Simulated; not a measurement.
# ZnSc, a composed functional: a self-consistent calculation at fixed positions

Program: an electronic-structure code (development build), plane waves with its own PAW datasets. The cell is strained, with displaced atoms. It was generated, and needn't be a real material.

## Input

Lengths are in Å, energies in eV and positions fractional. Keys for the starting density, mixing and convergence are left out.

```yaml
crystal:
  lattice:
    - [3.324695, 0.054542, 0.056659]
    - [0.054542, 3.192846, -0.099784]
    - [0.056659, -0.099784, 3.357664]
  atoms:
    - { symbol: Zn, position: [0.628349, 0.53284, 0.450314] }
    - { symbol: Sc, position: [0.897199, 0.923912, 0.989733] }
kpoints:
  mp_grid: { grid: [5, 6, 5], shift: [0.5, 0.5, 0.0] }
magnetization:
  spin_polarized: false
scf:
  occupations: { method: fermi_dirac }
  lower_state_search: "off"
hamiltonian:
  pseudopotentials: { kind: paw }
  xc: { exchange: r2scan, correlation: pbe }
basis:
  ecutwfc: 500
```

## Result

- Free energy: -5464.3404 eV per cell, -2732.1702 eV per atom (its zero depends on the PAW datasets)
- Energy extrapolated to zero smearing: -5464.3121 eV per cell
- Valence electrons: 23
- k-points at the start of the run: 75
- Spin: not polarised

Electrons near each atom are the smooth valence density's integral over a sphere (radii in Å: Zn 1.40, Sc 1.40). The spheres may overlap, only waves up to 11 Å⁻¹ are summed, and the values aren't ionic charges.

| Atom | Electrons |
|---|---|
| Zn 1 | 11.70 |
| Sc 2 | 9.83 |

Long-wave Fourier components of the smooth valence density, as its integral over the cell times exp(-iG·r), in electrons:

| h k l | d, Å | Re | Im |
|---|---|---|---|
| 0 0 1 | 3.351 | -1.69 | -2.34 |
| 1 0 0 | 3.322 | -0.72 | 10.7 |
| 0 1 0 | 3.187 | -2.72 | 4.87 |
| 1 0 1 | 2.402 | 10.2 | -0.17 |
| 0 1 -1 | 2.384 | 10.8 | -1.61 |
| 1 1 0 | 2.341 | 5.88 | -1.64 |
| 1 0 -1 | 2.318 | 7.13 | -3.69 |
| 1 -1 0 | 2.260 | 10.5 | -3.14 |
| 0 1 1 | 2.241 | 10.8 | 3.16 |
| 1 1 -1 | 1.938 | 0.61 | 9.39 |
| 1 -1 1 | 1.936 | -1.98 | 2.65 |
| 1 1 1 | 1.901 | -3.07 | 7.47 |
| 1 -1 -1 | 1.818 | 0.06 | 4.92 |
| 0 0 2 | 1.676 | 7.42 | 3.55 |

This state isn't known to be the ground state.
